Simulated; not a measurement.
# Li7Pt4, a composed functional: a self-consistent calculation at fixed positions

Program: an electronic-structure code (development build), plane waves with its own PAW datasets. The cell is a crystal's, with a point defect. It was generated, and needn't be a real material.

## Input

Lengths are in Å, energies in eV and positions fractional. Keys for the starting density, mixing and convergence are left out.

```yaml
crystal:
  lattice:
    - [4.310377, -0.005453, -5.5367]
    - [-2.092569, 3.626335, 0.053264]
    - [4.140655, 0.052077, 5.402458]
  atoms:
    - { symbol: Li, position: [0.535136, 0.674274, 0.782436] }
    - { symbol: Li, position: [0.295659, 0.664188, 0.041092] }
    - { symbol: Li, position: [0.783802, 0.663575, 0.536423] }
    - { symbol: Li, position: [0.202472, 0.338412, 0.460582] }
    - { symbol: Li, position: [0.706336, 0.317193, 0.957383] }
    - { symbol: Li, position: [0.453199, 0.332195, 0.20924] }
    - { symbol: Li, position: [0.957205, 0.341398, 0.708291] }
    - { symbol: Pt, position: [0.001637, 0.993502, 0.997327] }
    - { symbol: Pt, position: [0.506927, 0.004569, 0.499831] }
    - { symbol: Pt, position: [0.251996, 0.991816, 0.74656] }
    - { symbol: Pt, position: [0.756411, 0.016641, 0.254494] }
kpoints:
  mp_grid: { grid: [3, 5, 3], shift: [0.0, 0.0, 0.0] }
magnetization:
  spin_polarized: false
scf:
  occupations: { method: fermi_dirac, width: 0.0385 }
  lower_state_search: "off"
hamiltonian:
  pseudopotentials: { kind: paw }
  xc: { exchange: r2scan, correlation: pbe }
basis:
  ecutwfc: 500
```

## Result

- Free energy: -51579.5585 eV per cell, -4689.0508 eV per atom (its zero depends on the PAW datasets)
- Energy extrapolated to zero smearing: -51579.5514 eV per cell
- Valence electrons: 93
- k-points at the start of the run: 23
- Spin: not polarised

Electrons near each atom are the smooth valence density's integral over a sphere (radii in Å: Li 1.40, Pt 1.40). The spheres may overlap, only waves up to 11 Å⁻¹ are summed, and the values aren't ionic charges.

| Atom | Electrons |
|---|---|
| Li 1 | 2.87 |
| Li 2 | 2.81 |
| Li 3 | 2.85 |
| Li 4 | 2.76 |
| Li 5 | 2.80 |
| Li 6 | 2.85 |
| Li 7 | 2.88 |
| Pt 8 | 16.94 |
| Pt 9 | 16.99 |
| Pt 10 | 16.97 |
| Pt 11 | 16.96 |

Long-wave Fourier components of the smooth valence density, as its integral over the cell times exp(-iG·r), in electrons:

| h k l | d, Å | Re | Im |
|---|---|---|---|
| 1 0 0 | 6.158 | -2.13 | 1.10 |
| 0 0 1 | 6.035 | -0.31 | 2.71 |
| 1 0 -1 | 5.467 | -0.03 | -2.86 |
| 1 -1 0 | 3.942 | -0.61 | 1.42 |
| 0 1 -1 | 3.877 | 3.28 | 1.85 |
| 1 0 1 | 3.671 | 44.2 | 0.28 |
| 0 1 0 | 3.638 | 43.7 | -2.27 |
| 1 -1 1 | 3.635 | 43.4 | -2.71 |
| 2 0 -1 | 3.293 | -0.45 | -0.94 |
| 1 0 -2 | 3.237 | 2.80 | 0.29 |
| 2 0 0 | 3.079 | -1.53 | 0.88 |
| 2 -1 0 | 3.074 | 1.59 | -0.19 |
| 1 -1 -1 | 3.044 | -1.51 | 0.17 |
| 0 0 2 | 3.017 | 1.55 | -0.40 |

This state isn't known to be the ground state.
